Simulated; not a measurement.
# NaI, r2SCAN: a self-consistent calculation at fixed positions

Program: an electronic-structure code (development build), plane waves with its own PAW datasets. The cell matches entry 9008681 of the Crystallography Open Database, at 1.029 times its volume per atom.

## Input

Lengths are in Å, energies in eV and positions fractional. Keys for the starting density, mixing and convergence are left out.

```yaml
crystal:
  lattice:
    - [0.0, 3.267277, 3.267277]
    - [3.267277, 0.0, 3.267277]
    - [3.267277, 3.267277, 0.0]
  atoms:
    - { symbol: Na, position: [0.0, 0.0, 0.0] }
    - { symbol: I, position: [0.5, 0.5, 0.5] }
kpoints:
  mp_grid: { grid: [5, 5, 5], shift: [0.0, 0.0, 0.0] }
magnetization:
  spin_polarized: false
scf:
  occupations: { method: fermi_dirac }
  lower_state_search: "off"
hamiltonian:
  pseudopotentials: { kind: paw }
  xc: r2scan
basis:
  ecutwfc: 500
```

## Result

- Free energy: -9019.6005 eV per cell, -4509.8002 eV per atom (its zero depends on the PAW datasets)
- Energy extrapolated to zero smearing: -9019.6005 eV per cell
- Valence electrons: 26
- k-points at the start of the run: 10
- Spin: not polarised

Electrons near each atom are the smooth valence density's integral over a sphere (radii in Å: Na 1.40, I 1.40). The spheres may overlap, only waves up to 11 Å⁻¹ are summed, and the values aren't ionic charges.

| Atom | Electrons |
|---|---|
| Na 1 | 8.16 |
| I 2 | 15.18 |

Long-wave Fourier components of the smooth valence density, as its integral over the cell times exp(-iG·r), in electrons:

| h k l | d, Å | Re | Im |
|---|---|---|---|
| 0 0 1 | 3.773 | -4.88 | 0.00 |
| 0 1 0 | 3.773 | -4.88 | 0.00 |
| 1 0 0 | 3.773 | -4.88 | 0.00 |
| 1 1 1 | 3.773 | -4.88 | 0.00 |
| 0 1 1 | 3.267 | 17.7 | 0.00 |
| 1 0 1 | 3.267 | 17.7 | 0.00 |
| 1 1 0 | 3.267 | 17.7 | 0.00 |
| 0 1 -1 | 2.310 | 13.6 | 0.00 |
| 1 0 -1 | 2.310 | 13.6 | 0.00 |
| 1 1 2 | 2.310 | 13.6 | 0.00 |
| 1 2 1 | 2.310 | 13.6 | 0.00 |
| 1 -1 0 | 2.310 | 13.6 | 0.00 |
| 2 1 1 | 2.310 | 13.6 | 0.00 |
| 0 1 2 | 1.970 | -1.00 | 0.00 |

This state isn't known to be the ground state.
